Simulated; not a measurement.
# F2O2Pb4Cl2, PBE: a self-consistent calculation at fixed positions

Program: an electronic-structure code (development build), plane waves with its own PAW datasets. The cell is a crystal's, with a point defect. It was generated, and needn't be a real material.

## Input

Lengths are in Å, energies in eV and positions fractional. Keys for the starting density, mixing and convergence are left out.

```yaml
crystal:
  lattice:
    - [-5.718912, -0.043772, 0.070953]
    - [-0.04358, -5.726956, 0.065501]
    - [-0.055557, 2.791759, 6.106176]
  atoms:
    - { symbol: F, position: [0.489839, 0.248888, 0.494439] }
    - { symbol: F, position: [0.511778, 0.748333, 0.503061] }
    - { symbol: O, position: [0.003569, 0.258932, 0.508204] }
    - { symbol: Pb, position: [0.998679, 0.746209, 0.490007] }
    - { symbol: Cl, position: [0.7782, 0.255625, 0.006638] }
    - { symbol: Cl, position: [0.220267, 0.754287, 0.000631] }
    - { symbol: Pb, position: [0.782942, 0.89313, 0.294959] }
    - { symbol: Pb, position: [0.227759, 0.40736, 0.29889] }
    - { symbol: O, position: [0.780806, 0.610987, 0.711009] }
    - { symbol: Pb, position: [0.218417, 0.102514, 0.70215] }
kpoints:
  mp_grid: { grid: [3, 4, 3], shift: [0.0, 0.0, 0.5] }
magnetization:
  spin_polarized: false
scf:
  occupations: { method: fermi_dirac }
  lower_state_search: "off"
hamiltonian:
  pseudopotentials: { kind: paw }
  xc: pbe
basis:
  ecutwfc: 420
```

## Result

- Free energy: -52522.5083 eV per cell, -5252.2508 eV per atom (its zero depends on the PAW datasets)
- Energy extrapolated to zero smearing: -52522.4191 eV per cell
- Valence electrons: 96
- k-points at the start of the run: 19
- Spin: not polarised

Electrons near each atom are the smooth valence density's integral over a sphere (radii in Å: F 0.96, O 0.95, Pb 1.40, Cl 1.28). The spheres may overlap, only waves up to 11 Å⁻¹ are summed, and the values aren't ionic charges.

| Atom | Electrons |
|---|---|
| F 1 | 6.64 |
| F 2 | 6.66 |
| O 3 | 5.55 |
| Pb 4 | 13.03 |
| Cl 5 | 6.13 |
| Cl 6 | 6.13 |
| Pb 7 | 12.23 |
| Pb 8 | 12.25 |
| O 9 | 5.29 |
| Pb 10 | 12.13 |

Long-wave Fourier components of the smooth valence density, as its integral over the cell times exp(-iG·r), in electrons:

| h k l | d, Å | Re | Im |
|---|---|---|---|
| 0 0 1 | 6.136 | -30.0 | -6.37 |
| 1 0 0 | 5.717 | 13.1 | -5.63 |
| 0 1 0 | 5.234 | 3.22 | 3.26 |
| 0 1 -1 | 5.144 | -4.57 | -8.97 |
| 1 0 1 | 4.236 | 1.65 | 1.06 |
| 1 0 -1 | 4.132 | -6.60 | 2.53 |
| 1 1 0 | 3.908 | -10.4 | 7.59 |
| 1 1 -1 | 3.829 | -11.0 | -7.39 |
| 1 -1 1 | 3.818 | 7.00 | 1.24 |
| 1 -1 0 | 3.815 | 11.6 | -0.99 |
| 0 1 1 | 3.365 | 2.36 | 0.34 |
| 0 1 -2 | 3.293 | 0.31 | 6.57 |
| 0 0 2 | 3.068 | 7.57 | 2.50 |
| 1 1 1 | 2.938 | 33.4 | -2.53 |

This state isn't known to be the ground state.
